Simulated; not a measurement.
# Cd2P8, a composed functional: a self-consistent calculation at fixed positions

Program: an electronic-structure code (development build), plane waves with its own PAW datasets. The cell is strained, with displaced atoms. It was generated, and needn't be a real material.

## Input

Lengths are in Å, energies in eV and positions fractional. Keys for the starting density, mixing and convergence are left out.

```yaml
crystal:
  lattice:
    - [5.252484, 0.009173, 0.001463]
    - [0.009033, 5.094632, 0.020223]
    - [1.258219, 0.031634, 7.494952]
  atoms:
    - { symbol: Cd, position: [0.995218, 0.006654, 0.002229] }
    - { symbol: Cd, position: [0.002652, 0.490393, 0.496691] }
    - { symbol: P, position: [0.267179, 0.289693, 0.751173] }
    - { symbol: P, position: [0.744836, 0.790855, 0.752038] }
    - { symbol: P, position: [0.733951, 0.712655, 0.253207] }
    - { symbol: P, position: [0.25962, 0.204883, 0.257184] }
    - { symbol: P, position: [0.399951, 0.897812, 0.405716] }
    - { symbol: P, position: [0.610467, 0.396385, 0.104411] }
    - { symbol: P, position: [0.588417, 0.106595, 0.599536] }
    - { symbol: P, position: [0.392956, 0.603156, 0.908752] }
kpoints:
  mp_grid: { grid: [4, 4, 3], shift: [0.5, 0.5, 0.0] }
magnetization:
  spin_polarized: false
scf:
  occupations: { method: cold, width: 0.0196 }
  lower_state_search: "off"
hamiltonian:
  pseudopotentials: { kind: paw }
  xc: { exchange: { b88: 0.56, pbe: 0.44 }, correlation: lyp }
basis:
  ecutwfc: 420
```

## Result

- Free energy: -22590.6127 eV per cell, -2259.0613 eV per atom (its zero depends on the PAW datasets)
- Energy extrapolated to zero smearing: -22590.6127 eV per cell
- Valence electrons: 80
- k-points at the start of the run: 24
- Spin: not polarised

Electrons near each atom are the smooth valence density's integral over a sphere (radii in Å: Cd 1.40, P 1.39). The spheres may overlap, only waves up to 11 Å⁻¹ are summed, and the values aren't ionic charges.

| Atom | Electrons |
|---|---|
| Cd 1 | 18.77 |
| Cd 2 | 18.77 |
| P 3 | 4.88 |
| P 4 | 4.70 |
| P 5 | 4.85 |
| P 6 | 4.82 |
| P 7 | 4.99 |
| P 8 | 4.83 |
| P 9 | 4.96 |
| P 10 | 4.78 |

Long-wave Fourier components of the smooth valence density, as its integral over the cell times exp(-iG·r), in electrons:

| h k l | d, Å | Re | Im |
|---|---|---|---|
| 0 0 1 | 7.494 | -0.23 | -0.80 |
| 1 0 0 | 5.180 | 22.1 | 0.08 |
| 0 1 0 | 5.095 | 0.18 | -1.79 |
| 1 0 1 | 4.636 | 0.58 | 0.50 |
| 0 1 1 | 4.229 | 24.6 | 0.66 |
| 0 1 -1 | 4.198 | 24.5 | 0.31 |
| 1 0 -1 | 3.965 | 0.04 | 1.42 |
| 0 0 2 | 3.747 | 23.6 | 0.45 |
| 1 1 0 | 3.636 | -6.19 | -0.86 |
| 1 -1 0 | 3.628 | 5.93 | 1.85 |
| 1 1 1 | 3.440 | 29.0 | 0.44 |
| 1 -1 1 | 3.417 | 29.2 | 0.34 |
| 1 0 2 | 3.308 | 31.8 | 0.23 |
| 1 -1 -1 | 3.133 | 35.3 | 0.15 |

This state isn't known to be the ground state.
